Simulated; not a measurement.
# NaSc2Se2RbS2, PBE: a self-consistent calculation at fixed positions

Program: an electronic-structure code (development build), plane waves with its own PAW datasets. The cell is a stack of two films. It was generated, and needn't be a real material.

## Input

Lengths are in Å, energies in eV and positions fractional. Keys for the starting density, mixing and convergence are left out.

```yaml
crystal:
  lattice:
    - [8.119075, -0.027198, -0.198515]
    - [-0.523038, -3.932059, 0.025835]
    - [-0.157396, -0.021261, 6.463768]
  atoms:
    - { symbol: Na, position: [0.589046, 0.973619, 0.410284] }
    - { symbol: Sc, position: [0.135175, 0.274122, 0.185645] }
    - { symbol: Se, position: [0.35863, 0.884011, 0.046447] }
    - { symbol: Se, position: [0.895964, 0.629621, 0.29934] }
    - { symbol: Rb, position: [0.054787, 0.455258, 0.736565] }
    - { symbol: Sc, position: [0.556232, 0.437297, 0.718824] }
    - { symbol: S, position: [0.341471, 0.950245, 0.678493] }
    - { symbol: S, position: [0.741359, 0.930548, 0.774015] }
kpoints:
  mp_grid: { grid: [3, 5, 3], shift: [0.5, 0.5, 0.5] }
magnetization:
  spin_polarized: false
scf:
  occupations: { method: fermi_dirac }
  lower_state_search: "off"
hamiltonian:
  pseudopotentials: { kind: paw }
  xc: pbe
basis:
  ecutwfc: 420
```

## Result

- Free energy: -21773.8748 eV per cell, -2721.7344 eV per atom (its zero depends on the PAW datasets)
- Energy extrapolated to zero smearing: -21773.8398 eV per cell
- Valence electrons: 84
- k-points at the start of the run: 23
- Spin: not polarised

Electrons near each atom are the smooth valence density's integral over a sphere (radii in Å: Na 1.40, Sc 1.40, Se 1.40, Rb 1.40, S 1.32). The spheres may overlap, only waves up to 11 Å⁻¹ are summed, and the values aren't ionic charges.

| Atom | Electrons |
|---|---|
| Na 1 | 8.41 |
| Sc 2 | 9.34 |
| Se 3 | 15.06 |
| Se 4 | 14.95 |
| Rb 5 | 7.54 |
| Sc 6 | 9.62 |
| S 7 | 5.43 |
| S 8 | 5.42 |

Long-wave Fourier components of the smooth valence density, as its integral over the cell times exp(-iG·r), in electrons:

| h k l | d, Å | Re | Im |
|---|---|---|---|
| 1 0 0 | 8.045 | -3.23 | -3.71 |
| 0 0 1 | 6.458 | 2.34 | -5.02 |
| 1 0 -1 | 5.157 | -1.10 | -2.84 |
| 1 0 1 | 4.923 | -2.41 | -30.6 |
| 2 0 0 | 4.022 | 7.60 | 5.29 |
| 0 1 0 | 3.934 | 1.64 | 9.83 |
| 1 -1 0 | 3.728 | -14.5 | -4.69 |
| 2 0 -1 | 3.490 | -17.6 | 8.56 |
| 0 1 1 | 3.370 | 11.7 | -1.06 |
| 1 1 0 | 3.368 | -23.6 | -10.3 |
| 0 1 -1 | 3.349 | -1.22 | 4.34 |
| 2 0 1 | 3.344 | 2.22 | 11.1 |
| 1 -1 -1 | 3.269 | -0.24 | -1.57 |
| 0 0 2 | 3.229 | -17.0 | -3.39 |

This state isn't known to be the ground state.
